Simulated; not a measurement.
# U2Sc2S6, a composed functional: a self-consistent calculation at fixed positions

Program: an electronic-structure code (development build), plane waves with its own PAW datasets. The cell matches entry 4342135 of the Crystallography Open Database, at 1.039 times its volume per atom.

## Input

Lengths are in Å, energies in eV and positions fractional. Keys for the starting density, mixing and convergence are left out.

```yaml
crystal:
  lattice:
    - [3.798653, 0.0, 0.0]
    - [1.899327, -6.133559, 0.0]
    - [0.0, 0.0, -9.299103]
  atoms:
    - { symbol: U, position: [0.7484, 0.5032, 0.75] }
    - { symbol: U, position: [0.2516, 0.4968, 0.25] }
    - { symbol: Sc, position: [0.0, 0.0, 0.0] }
    - { symbol: Sc, position: [0.0, 0.0, 0.5] }
    - { symbol: S, position: [0.35889, 0.28222, 0.9397] }
    - { symbol: S, position: [0.64111, 0.71778, 0.4397] }
    - { symbol: S, position: [0.64111, 0.71778, 0.0603] }
    - { symbol: S, position: [0.35889, 0.28222, 0.5603] }
    - { symbol: S, position: [0.08026, 0.83948, 0.75] }
    - { symbol: S, position: [0.91974, 0.16052, 0.25] }
kpoints:
  mp_grid: { grid: [5, 3, 2], shift: [0.5, 0.0, 0.5] }
magnetization:
  spin_polarized: false
scf:
  occupations: { method: gaussian, width: 0.0269 }
  lower_state_search: "off"
hamiltonian:
  pseudopotentials: { kind: paw }
  xc: { exchange: { b88: 0.37, slater: 0.63 }, correlation: vwn5 }
basis:
  ecutwfc: 420
```

## Result

- Free energy: -37411.2425 eV per cell, -3741.1242 eV per atom (its zero depends on the PAW datasets)
- Energy extrapolated to zero smearing: -37411.2348 eV per cell
- Valence electrons: 86
- k-points at the start of the run: 8
- Spin: not polarised

Electrons near each atom are the smooth valence density's integral over a sphere (radii in Å: U 1.40, Sc 1.40, S 1.32). The spheres may overlap, only waves up to 11 Å⁻¹ are summed, and the values aren't ionic charges.

| Atom | Electrons |
|---|---|
| U 1 | 10.79 |
| U 2 | 10.79 |
| Sc 3 | 9.61 |
| Sc 4 | 9.61 |
| S 5 | 5.38 |
| S 6 | 5.38 |
| S 7 | 5.38 |
| S 8 | 5.38 |
| S 9 | 5.46 |
| S 10 | 5.46 |

Long-wave Fourier components of the smooth valence density, as the integral over the cell of the density times exp(-iG·r), in electrons:

| h k l | d, Å | Re | Im |
|---|---|---|---|
| 0 1 0 | 6.134 | -1.72 | 0.00 |
| 0 1 1 | 5.120 | -1.52 | 0.00 |
| 0 1 -1 | 5.120 | 1.52 | 0.00 |
| 0 0 2 | 4.650 | 2.34 | 0.00 |
| 0 1 2 | 3.705 | 23.5 | 0.00 |
| 0 1 -2 | 3.705 | 23.5 | 0.00 |
| 1 0 0 | 3.629 | 11.6 | 0.00 |
| 1 1 0 | 3.629 | 11.6 | 0.00 |
| 1 0 1 | 3.380 | -6.16 | 0.00 |
| 1 0 -1 | 3.380 | 6.16 | 0.00 |
| 1 1 1 | 3.380 | 6.16 | 0.00 |
| 1 1 -1 | 3.380 | -6.16 | 0.00 |
| 0 2 0 | 3.067 | 11.7 | 0.00 |
| 0 2 1 | 2.913 | -5.62 | 0.00 |

This state isn't known to be the ground state.
